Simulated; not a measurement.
# C2H8N4O2, a composed functional: a self-consistent calculation at fixed positions

Program: an electronic-structure code (development build), plane waves with its own PAW datasets. The cell matches entry 9017316 of the Crystallography Open Database, at 1.041 times its volume per atom.

## Input

Lengths are in Å, energies in eV and positions fractional. Keys for the starting density, mixing and convergence are left out.

```yaml
crystal:
  lattice:
    - [5.65867118, 0.0, 0.0]
    - [0.0, 5.65867118, 0.0]
    - [0.0, 0.0, 4.75170293]
  atoms:
    - { symbol: C, position: [0.0, 0.5, 0.328] }
    - { symbol: C, position: [0.5, 0.0, 0.672] }
    - { symbol: H, position: [0.2557, 0.7557, 0.2841] }
    - { symbol: H, position: [0.7557, 0.7443, 0.7159] }
    - { symbol: H, position: [0.7443, 0.2443, 0.2841] }
    - { symbol: H, position: [0.2443, 0.2557, 0.7159] }
    - { symbol: H, position: [0.1431, 0.6431, 0.9652] }
    - { symbol: H, position: [0.6431, 0.8569, 0.0348] }
    - { symbol: H, position: [0.8569, 0.3569, 0.9652] }
    - { symbol: H, position: [0.3569, 0.1431, 0.0348] }
    - { symbol: "N", position: [0.1447, 0.6447, 0.1785] }
    - { symbol: "N", position: [0.6447, 0.8553, 0.8215] }
    - { symbol: "N", position: [0.8553, 0.3553, 0.1785] }
    - { symbol: "N", position: [0.3553, 0.1447, 0.8215] }
    - { symbol: O, position: [0.0, 0.5, 0.5962] }
    - { symbol: O, position: [0.5, 0.0, 0.4038] }
kpoints:
  mp_grid: { grid: [3, 3, 4], shift: [0.5, 0.5, 0.0] }
magnetization:
  spin_polarized: false
scf:
  occupations: { method: fermi_dirac }
  lower_state_search: "off"
hamiltonian:
  pseudopotentials: { kind: paw }
  xc: { exchange: r2scan, correlation: pbe }
basis:
  ecutwfc: 500
```

## Result

- Free energy: -3311.8937 eV per cell, -206.9934 eV per atom (its zero depends on the PAW datasets)
- Energy extrapolated to zero smearing: -3311.8937 eV per cell
- Valence electrons: 48
- k-points at the start of the run: 9
- Spin: not polarised

Electrons near each atom are the smooth valence density's integral over a sphere (radii in Å: C 1.06, H 0.66, N 1.02, O 0.95). The spheres may overlap, only waves up to 11 Å⁻¹ are summed, and the values aren't ionic charges.

| Atom | Electrons |
|---|---|
| C 1 | 5.46 |
| C 2 | 5.46 |
| H 3 | 0.94 |
| H 4 | 0.94 |
| H 5 | 0.94 |
| H 6 | 0.94 |
| H 7 | 0.95 |
| H 8 | 0.95 |
| H 9 | 0.95 |
| H 10 | 0.95 |
| N 11 | 5.64 |
| N 12 | 5.64 |
| N 13 | 5.64 |
| N 14 | 5.64 |
| O 15 | 5.99 |
| O 16 | 5.99 |

Long-wave Fourier components of the smooth valence density, as its integral over the cell times exp(-iG·r), in electrons:

| h k l | d, Å | Re | Im |
|---|---|---|---|
| 0 0 1 | 4.752 | -1.83 | 0.00 |
| 1 1 0 | 4.001 | -22.7 | 0.00 |
| 1 -1 0 | 4.001 | -22.7 | 0.00 |
| 0 1 1 | 3.639 | 0.00 | 6.95 |
| 0 1 -1 | 3.639 | 0.00 | -6.95 |
| 1 0 1 | 3.639 | 0.00 | -6.95 |
| 1 0 -1 | 3.639 | 0.00 | 6.95 |
| 1 1 1 | 3.061 | 6.41 | -9.82 |
| 1 1 -1 | 3.061 | 6.41 | 9.82 |
| 1 -1 1 | 3.061 | 6.41 | 9.82 |
| 1 -1 -1 | 3.061 | 6.41 | -9.82 |
| 0 2 0 | 2.829 | 6.78 | 0.00 |
| 2 0 0 | 2.829 | 6.78 | 0.00 |
| 1 2 0 | 2.531 | -10.5 | 0.00 |

This state isn't known to be the ground state.
